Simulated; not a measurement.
# HSnGaCa, a composed functional: a self-consistent calculation at fixed positions

Program: an electronic-structure code (development build), plane waves with its own PAW datasets. The cell is strained, with displaced atoms. It was generated, and needn't be a real material.

## Input

Lengths are in Å, energies in eV and positions fractional. Keys for the starting density, mixing and convergence are left out.

```yaml
crystal:
  lattice:
    - [2.154042, 3.686409, 0.039237]
    - [-2.161339, 3.690622, 0.143458]
    - [-0.11807, 0.119495, 4.872206]
  atoms:
    - { symbol: H, position: [0.658505, 0.675886, 0.959012] }
    - { symbol: Sn, position: [0.328234, 0.33398, 0.444032] }
    - { symbol: Ga, position: [0.671034, 0.661625, 0.613495] }
    - { symbol: Ca, position: [0.001315, 0.989752, 0.00494] }
kpoints:
  mp_grid: { grid: [5, 5, 4], shift: [0.0, 0.0, 0.0] }
magnetization:
  spin_polarized: false
scf:
  occupations: { method: gaussian, width: 0.0502 }
  lower_state_search: "off"
hamiltonian:
  pseudopotentials: { kind: paw }
  xc: { exchange: { rpbe: 0.75, rpw86: 0.25 }, correlation: lda }
basis:
  ecutwfc: 420
```

## Result

- Free energy: -11792.9261 eV per cell, -2948.2315 eV per atom (its zero depends on the PAW datasets)
- Energy extrapolated to zero smearing: -11792.9261 eV per cell
- Valence electrons: 38
- k-points at the start of the run: 51
- Spin: not polarised

Electrons near each atom are the smooth valence density's integral over a sphere (radii in Å: H 0.66, Sn 1.40, Ga 1.40, Ca 1.40). The spheres may overlap, only waves up to 11 Å⁻¹ are summed, and the values aren't ionic charges.

| Atom | Electrons |
|---|---|
| H 1 | 0.71 |
| Sn 2 | 12.54 |
| Ga 3 | 12.34 |
| Ca 4 | 8.44 |

Long-wave Fourier components of the smooth valence density, as its integral over the cell times exp(-iG·r), in electrons:

| h k l | d, Å | Re | Im |
|---|---|---|---|
| 0 0 1 | 4.864 | -10.4 | 3.40 |
| 0 1 0 | 3.722 | -4.14 | 1.38 |
| 1 0 0 | 3.721 | -3.36 | 0.97 |
| 1 1 0 | 3.685 | -4.02 | -0.87 |
| 0 1 1 | 3.055 | 5.20 | -0.10 |
| 1 1 1 | 3.009 | 20.6 | -2.60 |
| 1 0 -1 | 2.980 | 20.0 | 3.00 |
| 1 0 1 | 2.932 | 4.08 | -0.55 |
| 1 1 -1 | 2.870 | 4.66 | 0.96 |
| 0 1 -1 | 2.865 | 19.7 | 3.53 |
| 0 0 2 | 2.432 | 11.4 | -3.71 |
| 1 -1 0 | 2.156 | 17.5 | -0.45 |
| 1 2 0 | 2.135 | 17.3 | 0.83 |
| 2 1 0 | 2.134 | 17.4 | 0.38 |

This state isn't known to be the ground state.
